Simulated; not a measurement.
# Tl2O4ClY, r2SCAN: a self-consistent calculation at fixed positions

Program: an electronic-structure code (development build), plane waves with its own PAW datasets. The cell is a known structure type with other elements put in, at an estimated volume. It was generated, and needn't be a real material.

## Input

Lengths are in Å, energies in eV and positions fractional. Keys for the starting density, mixing and convergence are left out.

```yaml
crystal:
  lattice:
    - [3.742118, 0.0, 0.0]
    - [0.0, 3.742118, 0.0]
    - [0.0, 0.0, 8.613775]
  atoms:
    - { symbol: Tl, position: [0.5, 0.5, 0.7172] }
    - { symbol: Tl, position: [0.5, 0.5, 0.2828] }
    - { symbol: O, position: [0.5, 0.0, 0.842] }
    - { symbol: O, position: [0.0, 0.5, 0.842] }
    - { symbol: O, position: [0.5, 0.0, 0.158] }
    - { symbol: O, position: [0.0, 0.5, 0.158] }
    - { symbol: Cl, position: [0.0, 0.0, 0.5] }
    - { symbol: "Y", position: [0.0, 0.0, 0.0] }
kpoints:
  mp_grid: { grid: [5, 5, 2], shift: [0.5, 0.5, 0.5] }
magnetization:
  spin_polarized: false
scf:
  occupations: { method: gaussian, width: 0.0385 }
  lower_state_search: "off"
hamiltonian:
  pseudopotentials: { kind: paw }
  xc: r2scan
basis:
  ecutwfc: 500
```

## Result

- Free energy: -30136.1954 eV per cell, -3767.0244 eV per atom (its zero depends on the PAW datasets)
- Energy extrapolated to zero smearing: -30136.1953 eV per cell
- Valence electrons: 68
- k-points at the start of the run: 6
- Spin: not polarised

Electrons near each atom are the smooth valence density's integral over a sphere (radii in Å: Tl 1.40, O 0.95, Cl 1.28, Y 1.40). The spheres may overlap, only waves up to 11 Å⁻¹ are summed, and the values aren't ionic charges.

| Atom | Electrons |
|---|---|
| Tl 1 | 11.34 |
| Tl 2 | 11.34 |
| O 3 | 5.74 |
| O 4 | 5.74 |
| O 5 | 5.74 |
| O 6 | 5.74 |
| Cl 7 | 6.15 |
| Y 8 | 9.05 |

Long-wave Fourier components of the smooth valence density, as its integral over the cell times exp(-iG·r), in electrons:

| h k l | d, Å | Re | Im |
|---|---|---|---|
| 0 0 1 | 8.614 | 11.3 | 0.00 |
| 0 0 2 | 4.307 | -13.2 | 0.00 |
| 0 1 0 | 3.742 | -5.46 | 0.00 |
| 1 0 0 | 3.742 | -5.46 | 0.00 |
| 0 1 1 | 3.432 | 5.17 | 0.00 |
| 0 1 -1 | 3.432 | 5.17 | 0.00 |
| 1 0 1 | 3.432 | 5.17 | 0.00 |
| 1 0 -1 | 3.432 | 5.17 | 0.00 |
| 0 0 3 | 2.871 | -8.03 | 0.00 |
| 0 1 2 | 2.825 | 20.0 | 0.00 |
| 0 1 -2 | 2.825 | 20.0 | 0.00 |
| 1 0 2 | 2.825 | 20.0 | 0.00 |
| 1 0 -2 | 2.825 | 20.0 | 0.00 |
| 1 1 0 | 2.646 | 2.72 | 0.00 |

This state isn't known to be the ground state.
